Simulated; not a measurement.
# Ge2O6Li4Ba2H2I2, PBE: a self-consistent calculation at fixed positions

Program: an electronic-structure code (development build), plane waves with its own PAW datasets. The cell is a stack of two films. It was generated, and needn't be a real material.

## Input

Lengths are in Å, energies in eV and positions fractional. Keys for the starting density, mixing and convergence are left out.

```yaml
crystal:
  lattice:
    - [8.935132, 0.1267, -0.200315]
    - [0.070438, 4.808945, -0.04612]
    - [-0.180253, -0.07465, 7.994309]
  atoms:
    - { symbol: Ge, position: [0.376128, 0.87107, 0.260435] }
    - { symbol: Ge, position: [0.550059, 0.370621, 0.123871] }
    - { symbol: O, position: [0.384312, 0.477193, 0.238265] }
    - { symbol: O, position: [0.526771, 0.98579, 0.152037] }
    - { symbol: Li, position: [0.872413, 0.343664, 0.141623] }
    - { symbol: Li, position: [0.033942, 0.849362, 0.247829] }
    - { symbol: Li, position: [0.199669, 0.332276, 0.118003] }
    - { symbol: Li, position: [0.713798, 0.833467, 0.267861] }
    - { symbol: O, position: [0.879542, 0.960831, 0.106201] }
    - { symbol: O, position: [0.033474, 0.460711, 0.271961] }
    - { symbol: O, position: [0.21617, 0.951116, 0.135906] }
    - { symbol: O, position: [0.70041, 0.432155, 0.244171] }
    - { symbol: Ba, position: [0.207796, 0.15912, 0.860336] }
    - { symbol: Ba, position: [0.829577, 0.657482, 0.577104] }
    - { symbol: H, position: [0.024674, 0.151963, 0.589371] }
    - { symbol: H, position: [0.017446, 0.668798, 0.854225] }
    - { symbol: I, position: [0.706747, 0.162634, 0.867619] }
    - { symbol: I, position: [0.340591, 0.648237, 0.582425] }
kpoints:
  mp_grid: { grid: [2, 4, 3], shift: [0.5, 0.0, 0.0] }
magnetization:
  spin_polarized: false
scf:
  occupations: { method: fermi_dirac }
  lower_state_search: "off"
hamiltonian:
  pseudopotentials: { kind: paw }
  xc: pbe
basis:
  ecutwfc: 420
```

## Result

- Free energy: -39771.6867 eV per cell, -2209.5381 eV per atom (its zero depends on the PAW datasets)
- Energy extrapolated to zero smearing: -39771.5113 eV per cell
- Valence electrons: 132
- k-points at the start of the run: 12
- Spin: not polarised

Electrons near each atom are the smooth valence density's integral over a sphere (radii in Å: Ge 1.40, O 0.95, Li 1.40, Ba 1.40, H 0.66, I 1.40). The spheres may overlap, only waves up to 11 Å⁻¹ are summed, and the values aren't ionic charges.

| Atom | Electrons |
|---|---|
| Ge 1 | 14.19 |
| Ge 2 | 14.41 |
| O 3 | 5.71 |
| O 4 | 5.78 |
| Li 5 | 4.17 |
| Li 6 | 3.70 |
| Li 7 | 3.86 |
| Li 8 | 3.21 |
| O 9 | 5.49 |
| O 10 | 5.49 |
| O 11 | 5.77 |
| O 12 | 5.82 |
| Ba 13 | 7.41 |
| Ba 14 | 7.31 |
| H 15 | 0.58 |
| H 16 | 0.58 |
| I 17 | 15.09 |
| I 18 | 15.08 |

Long-wave Fourier components of the smooth valence density, as its integral over the cell times exp(-iG·r), in electrons:

| h k l | d, Å | Re | Im |
|---|---|---|---|
| 1 0 0 | 8.926 | -21.9 | -3.11 |
| 0 0 1 | 7.987 | 18.2 | -30.8 |
| 1 0 -1 | 6.088 | 2.35 | 0.81 |
| 1 0 1 | 5.824 | -10.6 | 24.9 |
| 0 1 0 | 4.807 | -0.83 | -1.72 |
| 2 0 0 | 4.463 | -13.6 | 11.6 |
| 1 1 0 | 4.283 | 22.2 | 0.41 |
| 1 -1 0 | 4.183 | -15.4 | -0.76 |
| 0 1 -1 | 4.152 | 12.3 | -31.2 |
| 0 1 1 | 4.086 | 23.0 | -25.0 |
| 0 0 2 | 3.994 | -24.6 | -25.7 |
| 2 0 -1 | 3.972 | -3.95 | -1.30 |
| 1 1 -1 | 3.835 | 15.5 | 7.86 |
| 2 0 1 | 3.824 | 6.05 | -41.5 |

This state isn't known to be the ground state.
